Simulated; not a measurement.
# Hg2P4H4, PBE0: a self-consistent calculation at fixed positions

Program: an electronic-structure code (development build), plane waves with its own PAW datasets. The cell is a known structure type with other elements put in, at an estimated volume. It was generated, and needn't be a real material.

## Input

Lengths are in Å, energies in eV and positions fractional. Keys for the starting density, mixing and convergence are left out.

```yaml
crystal:
  lattice:
    - [3.577719, 0.0, 0.0]
    - [1.78886, -6.429843, 0.0]
    - [0.0, 0.0, -6.381162]
  atoms:
    - { symbol: Hg, position: [0.182, 0.636, 0.75] }
    - { symbol: Hg, position: [0.818, 0.364, 0.25] }
    - { symbol: P, position: [0.5583, 0.8834, 0.7466] }
    - { symbol: P, position: [0.4417, 0.1166, 0.2466] }
    - { symbol: P, position: [0.7994, 0.4012, 0.8033] }
    - { symbol: P, position: [0.2006, 0.5988, 0.3033] }
    - { symbol: H, position: [0.5058, 0.9884, 0.5882] }
    - { symbol: H, position: [0.4942, 0.0116, 0.0882] }
    - { symbol: H, position: [0.9001, 0.1998, 0.8086] }
    - { symbol: H, position: [0.0999, 0.8002, 0.3086] }
kpoints:
  mp_grid: { grid: [4, 2, 2], shift: [0, 0, 0] }
magnetization:
  spin_polarized: false
scf:
  occupations: { method: fermi_dirac }
hamiltonian:
  pseudopotentials: { kind: paw }
  xc: pbe0
basis:
  ecutwfc: 420
```

## Result

The hybrid ran on the mesh above. Its free energy and density were then corrected to a 5×3×3 mesh, by adding the change that a PBE run showed between the two meshes.

- Free energy: -30708.1385 eV per cell, -3070.8138 eV per atom (its zero depends on the PAW datasets)
- Valence electrons: 64
- k-points at the start of the run: 12
- Spin: not polarised

Electrons near each atom are the smooth valence density's integral over a sphere (radii in Å: Hg 1.40, P 1.39, H 0.66). The spheres may overlap, only waves up to 11 Å⁻¹ are summed, and the values aren't ionic charges.

| Atom | Electrons |
|---|---|
| Hg 1 | 19.01 |
| Hg 2 | 19.01 |
| P 3 | 5.01 |
| P 4 | 5.01 |
| P 5 | 5.00 |
| P 6 | 5.00 |
| H 7 | 0.92 |
| H 8 | 0.92 |
| H 9 | 0.82 |
| H 10 | 0.82 |

Long-wave Fourier components of the smooth valence density, as its integral over the cell times exp(-iG·r), in electrons:

| h k l | d, Å | Re | Im |
|---|---|---|---|
| 0 1 0 | 6.430 | -21.6 | 0.00 |
| 0 1 1 | 4.529 | -23.5 | -1.96 |
| 0 1 -1 | 4.529 | 23.5 | -1.96 |
| 1 0 0 | 3.447 | 8.17 | 0.00 |
| 1 1 0 | 3.447 | 8.17 | 0.00 |
| 0 2 0 | 3.215 | -1.49 | 0.00 |
| 0 0 2 | 3.191 | -33.3 | 2.06 |
| 1 0 1 | 3.033 | 17.5 | 1.39 |
| 1 0 -1 | 3.033 | -17.5 | 1.39 |
| 1 1 1 | 3.033 | -17.5 | -1.39 |
| 1 1 -1 | 3.033 | 17.5 | -1.39 |
| 0 2 1 | 2.871 | 18.2 | 0.58 |
| 0 2 -1 | 2.871 | -18.2 | 0.58 |
| 0 1 2 | 2.858 | 15.6 | -2.46 |

This state isn't known to be the ground state.
